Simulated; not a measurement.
# PbMg2, ωPBEh: a self-consistent calculation at fixed positions

Program: an electronic-structure code (development build), plane waves with its own PAW datasets. The cell matches entry 8101623 of the Crystallography Open Database, at 1.007 times its volume per atom.

## Input

Lengths are in Å, energies in eV and positions fractional. Keys for the starting density, mixing and convergence are left out.

```yaml
crystal:
  lattice:
    - [0.0, 3.415194, 3.415194]
    - [3.415194, 0.0, 3.415194]
    - [3.415194, 3.415194, 0.0]
  atoms:
    - { symbol: Pb, position: [0.0, 0.0, 0.0] }
    - { symbol: Mg, position: [0.25, 0.25, 0.25] }
    - { symbol: Mg, position: [0.75, 0.75, 0.75] }
kpoints:
  mp_grid: { grid: [3, 3, 3], shift: [0, 0, 0] }
magnetization:
  spin_polarized: false
scf:
  occupations: { method: fermi_dirac }
hamiltonian:
  pseudopotentials: { kind: paw }
  xc: wpbeh
basis:
  ecutwfc: 420
```

## Result

The hybrid ran on the mesh above. Its free energy and density were then corrected to a 5×5×5 mesh, by adding the change that a PBE run showed between the two meshes.

- Free energy: -15747.3324 eV per cell, -5249.1108 eV per atom (its zero depends on the PAW datasets)
- Valence electrons: 34
- k-points at the start of the run: 4
- Spin: not polarised

Electrons near each atom are the smooth valence density's integral over a sphere (radii in Å: Pb 1.40, Mg 1.40). The spheres may overlap, only waves up to 11 Å⁻¹ are summed, and the values aren't ionic charges.

| Atom | Electrons |
|---|---|
| Pb 1 | 12.27 |
| Mg 2 | 8.82 |
| Mg 3 | 8.82 |

Long-wave Fourier components of the smooth valence density, as its integral over the cell times exp(-iG·r), in electrons:

| h k l | d, Å | Re | Im |
|---|---|---|---|
| 1 1 1 | 3.943 | 9.62 | 0.00 |
| 0 0 1 | 3.943 | 9.62 | 0.00 |
| 0 1 0 | 3.943 | 9.62 | 0.00 |
| 1 0 0 | 3.943 | 9.62 | 0.00 |
| 0 1 1 | 3.415 | -6.30 | 0.00 |
| 1 0 1 | 3.415 | -6.30 | 0.00 |
| 1 1 0 | 3.415 | -6.30 | 0.00 |
| 1 1 2 | 2.415 | 18.4 | 0.00 |
| 1 -1 0 | 2.415 | 18.4 | 0.00 |
| 0 1 -1 | 2.415 | 18.4 | 0.00 |
| 1 0 -1 | 2.415 | 18.4 | 0.00 |
| 1 2 1 | 2.415 | 18.4 | 0.00 |
| 2 1 1 | 2.415 | 18.4 | 0.00 |
| 0 1 2 | 2.059 | 4.34 | 0.00 |

This state isn't known to be the ground state.
